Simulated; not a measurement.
# Te2Cu2, r2SCAN with spin-orbit coupling: a self-consistent calculation at fixed positions

Program: an electronic-structure code (development build), plane waves with its own PAW datasets. The cell is a known structure type with other elements put in, then strained and with its atoms displaced. It was generated, and needn't be a real material.

## Input

Lengths are in Å, energies in eV and positions fractional. Keys for the starting density, mixing and convergence are left out.

```yaml
crystal:
  lattice:
    - [-0.016592, 3.729391, 0.057429]
    - [4.256491, -1.883618, -0.019712]
    - [1.745483, -0.102192, -6.162757]
  atoms:
    - { symbol: Te, position: [0.147763, 0.305324, 0.28037] }
    - { symbol: Te, position: [0.809447, 0.713168, 0.691379] }
    - { symbol: Cu, position: [0.490663, 0.964937, 0.511467] }
    - { symbol: Cu, position: [0.07621, 0.044346, 0.961391] }
kpoints:
  mp_grid: { grid: [5, 5, 3], shift: [0.5, 0.0, 0.0] }
magnetization:
  noncollinear: true
  spin_orbit: true
scf:
  occupations: { method: fermi_dirac }
hamiltonian:
  pseudopotentials: { kind: paw_fr }
  xc: r2scan
basis:
  ecutwfc: 500
```

## Result

- Free energy: -27224.5997 eV per cell, -6806.1499 eV per atom (its zero depends on the PAW datasets)
- Energy extrapolated to zero smearing: -27224.5793 eV per cell
- Valence electrons: 70
- k-points at the start of the run: 38
- Spin: spinor wavefunctions, with every site's spin moment under 0.01 μB

Electrons near each atom are the smooth valence density's integral over a sphere (radii in Å: Te 1.40, Cu 1.40). The spheres may overlap, only waves up to 11 Å⁻¹ are summed, and the values aren't ionic charges.

| Atom | Electrons |
|---|---|
| Te 1 | 14.16 |
| Te 2 | 14.46 |
| Cu 3 | 19.09 |
| Cu 4 | 18.26 |

Long-wave Fourier components of the smooth valence density, as its integral over the cell times exp(-iG·r), in electrons:

| h k l | d, Å | Re | Im |
|---|---|---|---|
| 0 0 1 | 6.164 | -8.03 | 4.84 |
| 0 1 0 | 4.090 | 24.9 | -0.52 |
| 0 1 1 | 3.933 | -19.0 | -3.55 |
| 1 -1 0 | 3.393 | 14.1 | 2.22 |
| 1 0 0 | 3.392 | 8.32 | -6.56 |
| 1 -1 -1 | 3.165 | 11.2 | -9.52 |
| 1 0 1 | 3.083 | 10.9 | -7.78 |
| 0 0 2 | 3.082 | 11.6 | 1.86 |
| 0 1 -1 | 3.049 | 17.6 | -14.4 |
| 1 0 -1 | 2.871 | 37.7 | -6.99 |
| 0 1 2 | 2.861 | 41.5 | 5.57 |
| 1 -1 1 | 2.811 | 36.3 | -0.27 |
| 1 -1 -2 | 2.459 | -6.23 | -8.13 |
| 1 0 2 | 2.383 | 0.81 | 1.46 |

This state isn't known to be the ground state.
